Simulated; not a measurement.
# Zn2Sb2, r2SCAN: a self-consistent calculation at fixed positions

Program: an electronic-structure code (development build), plane waves with its own PAW datasets. The cell is a crystal's, with a point defect. It was generated, and needn't be a real material.

## Input

Lengths are in Å, energies in eV and positions fractional. Keys for the starting density, mixing and convergence are left out.

```yaml
crystal:
  lattice:
    - [2.06237, 3.7323, -0.013611]
    - [-2.360456, 3.9044, 0.000999]
    - [-0.023875, -0.011899, 6.731266]
  atoms:
    - { symbol: Zn, position: [0.343004, 0.328044, 0.631467] }
    - { symbol: Zn, position: [0.672952, 0.653179, 0.371466] }
    - { symbol: Sb, position: [0.349058, 0.321894, 0.249194] }
    - { symbol: Sb, position: [0.66292, 0.667734, 0.763786] }
kpoints:
  mp_grid: { grid: [5, 5, 3], shift: [0.5, 0.5, 0.0] }
magnetization:
  spin_polarized: false
scf:
  occupations: { method: gaussian, width: 0.1287 }
  lower_state_search: "off"
hamiltonian:
  pseudopotentials: { kind: paw }
  xc: r2scan
basis:
  ecutwfc: 500
```

## Result

- Free energy: -19648.7408 eV per cell, -4912.1852 eV per atom (its zero depends on the PAW datasets)
- Energy extrapolated to zero smearing: -19648.7276 eV per cell
- Valence electrons: 54
- k-points at the start of the run: 38
- Spin: not polarised

Electrons near each atom are the smooth valence density's integral over a sphere (radii in Å: Zn 1.40, Sb 1.40). The spheres may overlap, only waves up to 11 Å⁻¹ are summed, and the values aren't ionic charges.

| Atom | Electrons |
|---|---|
| Zn 1 | 11.29 |
| Zn 2 | 11.28 |
| Sb 3 | 13.13 |
| Sb 4 | 13.09 |

Long-wave Fourier components of the smooth valence density, as its integral over the cell times exp(-iG·r), in electrons:

| h k l | d, Å | Re | Im |
|---|---|---|---|
| 0 0 1 | 6.731 | -13.8 | 0.09 |
| 0 1 0 | 3.954 | -20.0 | -0.92 |
| 1 1 0 | 3.810 | -18.9 | -0.02 |
| 1 0 0 | 3.696 | -20.8 | 0.90 |
| 0 1 1 | 3.416 | -0.09 | 1.03 |
| 0 1 -1 | 3.403 | 12.1 | 0.91 |
| 0 0 2 | 3.366 | -20.3 | 1.59 |
| 1 1 -1 | 3.321 | -0.07 | -0.31 |
| 1 1 1 | 3.310 | 10.6 | -0.75 |
| 1 0 -1 | 3.250 | 10.3 | 0.25 |
| 1 0 1 | 3.229 | 1.00 | 0.25 |
| 0 1 2 | 2.568 | -6.59 | -0.81 |
| 0 1 -2 | 2.558 | 21.7 | 2.00 |
| 1 1 -2 | 2.527 | -6.87 | 0.12 |

This state isn't known to be the ground state.
